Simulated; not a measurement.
# Ba4Br8, PBE: a self-consistent calculation at fixed positions

Program: an electronic-structure code (development build), plane waves with its own PAW datasets. The cell is strained, with displaced atoms. It was generated, and needn't be a real material.

## Input

Lengths are in Å, energies in eV and positions fractional. Keys for the starting density, mixing and convergence are left out.

```yaml
crystal:
  lattice:
    - [8.01715, -0.014185, -0.011004]
    - [-0.008502, 4.788646, 0.000504]
    - [-0.013199, 0.001009, 9.635915]
  atoms:
    - { symbol: Ba, position: [0.2437, 0.236484, 0.115999] }
    - { symbol: Ba, position: [0.233897, 0.7359, 0.625139] }
    - { symbol: Ba, position: [0.757128, 0.259265, 0.405445] }
    - { symbol: Ba, position: [0.733666, 0.753376, 0.881978] }
    - { symbol: Br, position: [0.156051, 0.255926, 0.420533] }
    - { symbol: Br, position: [0.349685, 0.772819, 0.919925] }
    - { symbol: Br, position: [0.646719, 0.25449, 0.060807] }
    - { symbol: Br, position: [0.839093, 0.720445, 0.58126] }
    - { symbol: Br, position: [0.059227, 0.259765, 0.833267] }
    - { symbol: Br, position: [0.471192, 0.751943, 0.353732] }
    - { symbol: Br, position: [0.522534, 0.205621, 0.661899] }
    - { symbol: Br, position: [0.962899, 0.746719, 0.178089] }
kpoints:
  mp_grid: { grid: [3, 4, 2], shift: [0.0, 0.0, 0.5] }
magnetization:
  spin_polarized: false
scf:
  occupations: { method: fermi_dirac }
  lower_state_search: "off"
hamiltonian:
  pseudopotentials: { kind: paw }
  xc: pbe
basis:
  ecutwfc: 420
```

## Result

- Free energy: -46089.0755 eV per cell, -3840.7563 eV per atom (its zero depends on the PAW datasets)
- Energy extrapolated to zero smearing: -46089.0755 eV per cell
- Valence electrons: 96
- k-points at the start of the run: 12
- Spin: not polarised

Electrons near each atom are the smooth valence density's integral over a sphere (radii in Å: Ba 1.40, Br 1.40). The spheres may overlap, only waves up to 11 Å⁻¹ are summed, and the values aren't ionic charges.

| Atom | Electrons |
|---|---|
| Ba 1 | 7.37 |
| Ba 2 | 7.38 |
| Ba 3 | 7.39 |
| Ba 4 | 7.38 |
| Br 5 | 6.19 |
| Br 6 | 6.21 |
| Br 7 | 6.18 |
| Br 8 | 6.23 |
| Br 9 | 6.13 |
| Br 10 | 6.12 |
| Br 11 | 6.14 |
| Br 12 | 6.11 |

Long-wave Fourier components of the smooth valence density, as its integral over the cell times exp(-iG·r), in electrons:

| h k l | d, Å | Re | Im |
|---|---|---|---|
| 0 0 1 | 9.636 | -1.38 | 2.26 |
| 1 0 0 | 8.017 | -0.43 | -1.08 |
| 1 0 -1 | 6.171 | -1.50 | 0.36 |
| 1 0 1 | 6.155 | -0.96 | -2.61 |
| 0 0 2 | 4.818 | 6.12 | 1.08 |
| 0 1 0 | 4.789 | 0.24 | 0.09 |
| 0 1 1 | 4.289 | -5.64 | 0.21 |
| 0 1 -1 | 4.288 | 8.69 | -0.81 |
| 1 0 -2 | 4.135 | 3.06 | 4.08 |
| 1 0 2 | 4.125 | -7.80 | 1.11 |
| 1 -1 0 | 4.117 | -1.00 | -0.65 |
| 1 1 0 | 4.105 | -4.05 | -1.58 |
| 2 0 0 | 4.008 | -11.2 | -2.94 |
| 1 -1 -1 | 3.788 | 5.85 | 1.59 |

This state isn't known to be the ground state.
